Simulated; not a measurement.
# Rh3Cr3Cd3, a composed functional: a self-consistent calculation at fixed positions

Program: an electronic-structure code (development build), plane waves with its own PAW datasets. The cell is a known structure type with other elements put in, at an estimated volume. It was generated, and needn't be a real material.

## Input

Lengths are in Å, energies in eV and positions fractional. Keys for the starting density, mixing and convergence are left out.

```yaml
crystal:
  lattice:
    - [6.405702, 0.0, 0.0]
    - [-3.202851, 5.547504, 0.0]
    - [0.0, 0.0, 3.835863]
  atoms:
    - { symbol: Rh, position: [0.2515, 0.0, 0.0] }
    - { symbol: Rh, position: [0.7485, 0.7485, 0.0] }
    - { symbol: Rh, position: [0.0, 0.2515, 0.0] }
    - { symbol: Cr, position: [0.5729, 0.0, 0.5] }
    - { symbol: Cr, position: [0.4271, 0.4271, 0.5] }
    - { symbol: Cr, position: [0.0, 0.5729, 0.5] }
    - { symbol: Cd, position: [0.0, 0.0, 0.5] }
    - { symbol: Cd, position: [0.3333, 0.6667, 0.0] }
    - { symbol: Cd, position: [0.6667, 0.3333, 0.0] }
kpoints:
  mp_grid: { grid: [2, 2, 3], shift: [0, 0, 0] }
magnetization:
  spin_polarized: false
scf:
  occupations: { method: fermi_dirac }
hamiltonian:
  pseudopotentials: { kind: paw }
  xc:
    exchange: pbe
    correlation: pbe
    exx: { coeff: 0.325, omega: 0.32 }
basis:
  ecutwfc: 420
```

## Result

The hybrid ran on the mesh above. Its free energy and density were then corrected to a 3×3×5 mesh, by adding the change that a PBE run showed between the two meshes.

- Free energy: -54110.3400 eV per cell, -6012.2600 eV per atom (its zero depends on the PAW datasets)
- Valence electrons: 153
- k-points at the start of the run: 6
- Spin: not polarised

Electrons near each atom are the smooth valence density's integral over a sphere (radii in Å: Rh 1.40, Cr 1.40, Cd 1.40). The spheres may overlap, only waves up to 11 Å⁻¹ are summed, and the values aren't ionic charges.

| Atom | Electrons |
|---|---|
| Rh 1 | 16.61 |
| Rh 2 | 16.62 |
| Rh 3 | 16.61 |
| Cr 4 | 13.05 |
| Cr 5 | 13.05 |
| Cr 6 | 13.05 |
| Cd 7 | 19.50 |
| Cd 8 | 19.46 |
| Cd 9 | 19.46 |

Long-wave Fourier components of the smooth valence density, as its integral over the cell times exp(-iG·r), in electrons:

| h k l | d, Å | Re | Im |
|---|---|---|---|
| 0 1 0 | 5.548 | 4.81 | 0.00 |
| 1 0 0 | 5.548 | 4.81 | 0.00 |
| 1 -1 0 | 5.548 | 4.79 | 0.00 |
| 0 0 1 | 3.836 | 21.7 | 0.00 |
| 1 1 0 | 3.203 | 19.0 | -6.68 |
| 1 -2 0 | 3.203 | 19.0 | -6.68 |
| 2 -1 0 | 3.203 | 19.0 | 6.68 |
| 0 1 1 | 3.155 | -9.22 | 0.00 |
| 0 1 -1 | 3.155 | -9.22 | 0.00 |
| 1 0 1 | 3.155 | -9.22 | 0.00 |
| 1 0 -1 | 3.155 | -9.22 | 0.00 |
| 1 -1 1 | 3.155 | -9.23 | 0.00 |
| 1 -1 -1 | 3.155 | -9.23 | 0.00 |
| 0 2 0 | 2.774 | 9.46 | 0.00 |

This state isn't known to be the ground state.
